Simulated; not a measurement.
# P2Ir2Ba, a composed functional: a self-consistent calculation at fixed positions

Program: an electronic-structure code (development build), plane waves with its own PAW datasets. The cell is strained, with displaced atoms. It was generated, and needn't be a real material.

## Input

Lengths are in Å, energies in eV and positions fractional. Keys for the starting density, mixing and convergence are left out.

```yaml
crystal:
  lattice:
    - [-0.089377, 4.000201, -0.027453]
    - [3.880047, -0.089377, -0.011073]
    - [1.912975, 1.999145, -6.698658]
  atoms:
    - { symbol: P, position: [0.259671, 0.359221, 0.319898] }
    - { symbol: P, position: [0.734498, 0.702446, 0.666192] }
    - { symbol: Ir, position: [0.732931, 0.224719, 0.507518] }
    - { symbol: Ir, position: [0.242568, 0.669745, 0.506567] }
    - { symbol: Ba, position: [0.003019, 0.073944, 0.967604] }
kpoints:
  mp_grid: { grid: [5, 5, 3], shift: [0.0, 0.5, 0.5] }
magnetization:
  spin_polarized: false
scf:
  occupations: { method: fermi_dirac }
  lower_state_search: "off"
hamiltonian:
  pseudopotentials: { kind: paw }
  xc: { exchange: r2scan, correlation: pbesol }
basis:
  ecutwfc: 500
```

## Result

- Free energy: -31423.4547 eV per cell, -6284.6909 eV per atom (its zero depends on the PAW datasets)
- Energy extrapolated to zero smearing: -31423.4108 eV per cell
- Valence electrons: 54
- k-points at the start of the run: 38
- Spin: not polarised

Electrons near each atom are the smooth valence density's integral over a sphere (radii in Å: P 1.39, Ir 1.40, Ba 1.40). The spheres may overlap, only waves up to 11 Å⁻¹ are summed, and the values aren't ionic charges.

| Atom | Electrons |
|---|---|
| P 1 | 5.78 |
| P 2 | 6.03 |
| Ir 3 | 16.73 |
| Ir 4 | 16.80 |
| Ba 5 | 7.38 |

Long-wave Fourier components of the smooth valence density, as its integral over the cell times exp(-iG·r), in electrons:

| h k l | d, Å | Re | Im |
|---|---|---|---|
| 0 0 1 | 6.679 | -26.5 | 2.75 |
| 1 0 1 | 3.844 | 0.81 | 0.67 |
| 1 0 0 | 3.815 | 3.74 | -0.15 |
| 0 1 1 | 3.729 | 5.61 | 0.35 |
| 0 1 0 | 3.717 | -2.18 | -3.02 |
| 0 0 2 | 3.339 | 22.8 | -0.57 |
| 1 0 2 | 2.995 | 5.67 | 1.55 |
| 1 0 -1 | 2.954 | 6.98 | -0.74 |
| 0 1 2 | 2.933 | 3.09 | -1.38 |
| 0 1 -1 | 2.915 | 8.74 | -1.51 |
| 1 -1 0 | 2.848 | -12.3 | 6.76 |
| 1 1 1 | 2.722 | -11.5 | -7.60 |
| 1 -1 1 | 2.625 | 18.3 | -3.56 |
| 1 -1 -1 | 2.615 | 17.1 | -3.38 |

This state isn't known to be the ground state.
